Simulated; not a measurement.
# O6Ti2HgTl, PBE: a self-consistent calculation at fixed positions

Program: an electronic-structure code (development build), plane waves with its own PAW datasets. The cell is a crystal's, with a point defect. It was generated, and needn't be a real material.

## Input

Lengths are in Å, energies in eV and positions fractional. Keys for the starting density, mixing and convergence are left out.

```yaml
crystal:
  lattice:
    - [2.675395, 4.66516, -0.017684]
    - [-2.711341, 4.685914, -0.000788]
    - [-2.713606, 1.559894, 4.560654]
  atoms:
    - { symbol: O, position: [0.637962, 0.122576, 0.721097] }
    - { symbol: O, position: [0.292658, 0.819595, 0.840168] }
    - { symbol: O, position: [0.856189, 0.450981, 0.735918] }
    - { symbol: O, position: [0.70655, 0.06798, 0.265958] }
    - { symbol: O, position: [0.352699, 0.874974, 0.254754] }
    - { symbol: O, position: [0.219242, 0.458998, 0.302316] }
    - { symbol: Ti, position: [0.97031, 0.006284, 0.013682], spin: 1.0 }
    - { symbol: Ti, position: [0.476568, 0.020731, 0.484379], spin: 1.0 }
    - { symbol: Hg, position: [0.254753, 0.48888, 0.76777] }
    - { symbol: Tl, position: [0.732317, 0.497912, 0.273095] }
kpoints:
  mp_grid: { grid: [4, 5, 4], shift: [0.5, 0.0, 0.0] }
magnetization:
  spin_polarized: true
scf:
  occupations: { method: fermi_dirac }
hamiltonian:
  pseudopotentials: { kind: paw }
  xc: pbe
total_charge: 1
basis:
  ecutwfc: 420
```

## Result

- Free energy: -33675.4833 eV per cell, -3367.5483 eV per atom (its zero depends on the PAW datasets)
- Energy extrapolated to zero smearing: -33675.4764 eV per cell
- Valence electrons: 92
- k-points at the start of the run: 40
- Spin: collinear, with every site's spin moment under 0.01 μB

Electrons near each atom are the smooth valence density's integral over a sphere (radii in Å: O 0.95, Ti 1.40, Hg 1.40, Tl 1.40). The spheres may overlap, only waves up to 11 Å⁻¹ are summed, and the values aren't ionic charges.

| Atom | Electrons |
|---|---|
| O 1 | 5.67 |
| O 2 | 5.61 |
| O 3 | 5.64 |
| O 4 | 5.73 |
| O 5 | 5.71 |
| O 6 | 5.71 |
| Ti 7 | 11.59 |
| Ti 8 | 12.36 |
| Hg 9 | 18.55 |
| Tl 10 | 11.18 |

Long-wave Fourier components of the smooth valence density, as its integral over the cell times exp(-iG·r), in electrons:

| h k l | d, Å | Re | Im |
|---|---|---|---|
| 0 0 1 | 4.555 | -0.57 | 4.29 |
| 0 1 1 | 4.435 | 3.97 | -6.55 |
| 1 1 0 | 4.429 | 2.17 | 9.35 |
| 1 0 0 | 4.394 | -6.74 | -7.43 |
| 1 0 -1 | 3.859 | 0.65 | -5.44 |
| 0 1 0 | 3.857 | -2.19 | -2.87 |
| 1 1 1 | 3.851 | 3.17 | 1.06 |
| 0 1 2 | 2.765 | 23.6 | -2.73 |
| 1 1 -1 | 2.764 | 27.3 | -1.12 |
| 1 0 1 | 2.744 | 24.0 | 0.36 |
| 1 2 1 | 2.707 | 20.6 | -1.09 |
| 1 -1 -1 | 2.693 | 20.2 | 7.25 |
| 2 1 0 | 2.689 | 20.8 | 0.44 |
| 1 0 -2 | 2.364 | -3.59 | 5.88 |

This state isn't known to be the ground state.
